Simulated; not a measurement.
# Tl5Os2, revPBE: a self-consistent calculation at fixed positions

Program: an electronic-structure code (development build), plane waves with its own PAW datasets. The cell is a crystal's, with a point defect. It was generated, and needn't be a real material.

## Input

Lengths are in Å, energies in eV and positions fractional. Keys for the starting density, mixing and convergence are left out.

```yaml
crystal:
  lattice:
    - [7.192022, -0.103042, -0.156799]
    - [-3.685248, 6.410444, -0.025248]
    - [-0.089508, -0.06832, 4.052013]
  atoms:
    - { symbol: Tl, position: [0.394293, 0.307641, 0.260378] }
    - { symbol: Tl, position: [0.079197, 0.408749, 0.723183] }
    - { symbol: Tl, position: [0.607765, 0.713794, 0.735111] }
    - { symbol: Tl, position: [0.901715, 0.604827, 0.231656] }
    - { symbol: Tl, position: [0.286109, 0.895949, 0.742706] }
    - { symbol: Os, position: [0.322245, 0.64392, 0.273572] }
    - { symbol: Os, position: [0.681533, 0.34301, 0.768472] }
kpoints:
  mp_grid: { grid: [3, 3, 5], shift: [0.0, 0.5, 0.0] }
magnetization:
  spin_polarized: false
scf:
  occupations: { method: fermi_dirac }
  lower_state_search: "off"
hamiltonian:
  pseudopotentials: { kind: paw }
  xc: revpbe
basis:
  ecutwfc: 420
```

## Result

- Free energy: -80053.6920 eV per cell, -11436.2417 eV per atom (its zero depends on the PAW datasets)
- Energy extrapolated to zero smearing: -80053.6068 eV per cell
- Valence electrons: 97
- k-points at the start of the run: 23
- Spin: not polarised

Electrons near each atom are the smooth valence density's integral over a sphere (radii in Å: Tl 1.40, Os 1.40). The spheres may overlap, only waves up to 11 Å⁻¹ are summed, and the values aren't ionic charges.

| Atom | Electrons |
|---|---|
| Tl 1 | 11.39 |
| Tl 2 | 11.53 |
| Tl 3 | 11.40 |
| Tl 4 | 11.50 |
| Tl 5 | 11.33 |
| Os 6 | 14.95 |
| Os 7 | 14.80 |

Long-wave Fourier components of the smooth valence density, as its integral over the cell times exp(-iG·r), in electrons:

| h k l | d, Å | Re | Im |
|---|---|---|---|
| 0 1 0 | 6.354 | -32.1 | 7.23 |
| 1 -1 0 | 6.335 | -12.4 | -6.06 |
| 1 0 0 | 6.177 | -13.0 | -9.26 |
| 0 0 1 | 4.047 | -2.68 | 8.79 |
| 1 -2 0 | 3.697 | 14.7 | -2.21 |
| 1 1 0 | 3.603 | 2.07 | -6.68 |
| 2 -1 0 | 3.592 | 3.90 | 5.45 |
| 1 0 -1 | 3.474 | 13.4 | 4.90 |
| 0 1 -1 | 3.468 | -5.08 | -9.02 |
| 1 -1 -1 | 3.446 | -0.16 | 4.60 |
| 1 -1 1 | 3.377 | -0.43 | -13.2 |
| 0 1 1 | 3.362 | 6.45 | 5.96 |
| 1 0 1 | 3.303 | -11.2 | 2.77 |
| 0 2 0 | 3.177 | -11.2 | 7.78 |

This state isn't known to be the ground state.
